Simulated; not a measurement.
# Si2Cu2Er2, PBE: a self-consistent calculation at fixed positions

Program: an electronic-structure code (development build), plane waves with its own PAW datasets. The cell is strained, with displaced atoms. It was generated, and needn't be a real material.

## Input

Lengths are in Å, energies in eV and positions fractional. Keys for the starting density, mixing and convergence are left out.

```yaml
crystal:
  lattice:
    - [4.194592, 0.011154, -0.004832]
    - [-2.087636, 3.613326, 0.018426]
    - [-0.008542, 0.032679, 7.399411]
  atoms:
    - { symbol: Si, position: [0.320566, 0.644963, 0.752919] }
    - { symbol: Si, position: [0.663966, 0.292408, 0.219369] }
    - { symbol: Cu, position: [0.309575, 0.658646, 0.236681], spin: 1.0 }
    - { symbol: Cu, position: [0.66467, 0.383976, 0.731305], spin: -1.0 }
    - { symbol: Er, position: [0.088709, 0.081301, 0.016636], spin: 3.0 }
    - { symbol: Er, position: [0.966097, 0.97804, 0.501691], spin: -3.0 }
kpoints:
  mp_grid: { grid: [5, 5, 3], shift: [0.0, 0.5, 0.0] }
magnetization:
  spin_polarized: true
scf:
  occupations: { method: fermi_dirac }
hamiltonian:
  pseudopotentials: { kind: paw }
  xc: pbe
basis:
  ecutwfc: 420
```

## Result

- Free energy: -38698.9550 eV per cell, -6449.8258 eV per atom (its zero depends on the PAW datasets)
- Energy extrapolated to zero smearing: -38698.8354 eV per cell
- Valence electrons: 90
- k-points at the start of the run: 38
- Spin: collinear
- Total spin moment of the cell: about 0.1 μB

Electrons near each atom are the smooth valence density's integral over a sphere (radii in Å: Si 1.40, Cu 1.40, Er 1.40). The spheres may overlap, only waves up to 11 Å⁻¹ are summed, and the values aren't ionic charges. The spin moments are the program's own, from other spheres that don't overlap.

| Atom | Electrons | Spin moment, μB |
|---|---|---|
| Si 1 | 3.49 | 0.00 |
| Si 2 | 3.56 | 0.00 |
| Cu 3 | 18.82 | 0.01 |
| Cu 4 | 18.79 | 0.00 |
| Er 5 | 20.04 | 2.63 |
| Er 6 | 19.92 | -2.59 |

Long-wave Fourier components of the smooth valence density, as its integral over the cell times exp(-iG·r), in electrons:

| h k l | d, Å | Re | Im |
|---|---|---|---|
| 0 0 1 | 7.399 | 0.00 | -1.90 |
| 0 0 2 | 3.700 | -2.13 | -10.7 |
| 1 0 0 | 3.638 | 14.1 | -6.37 |
| 1 -1 0 | 3.621 | 18.0 | -1.90 |
| 0 1 0 | 3.619 | 8.25 | -3.30 |
| 1 0 1 | 3.268 | -27.1 | -17.0 |
| 0 1 1 | 3.262 | 18.0 | -12.3 |
| 1 0 -1 | 3.261 | 23.6 | -10.5 |
| 1 -1 -1 | 3.260 | -25.3 | -4.09 |
| 1 -1 1 | 3.244 | 23.9 | 5.56 |
| 0 1 -1 | 3.240 | -20.7 | -2.74 |
| 0 1 2 | 2.599 | 39.9 | -5.83 |
| 1 0 2 | 2.597 | 35.2 | -2.74 |
| 1 -1 -2 | 2.596 | 38.2 | 3.22 |

This state isn't known to be the ground state. An open f shell has many self-consistent states, and a run often ends in a higher one.
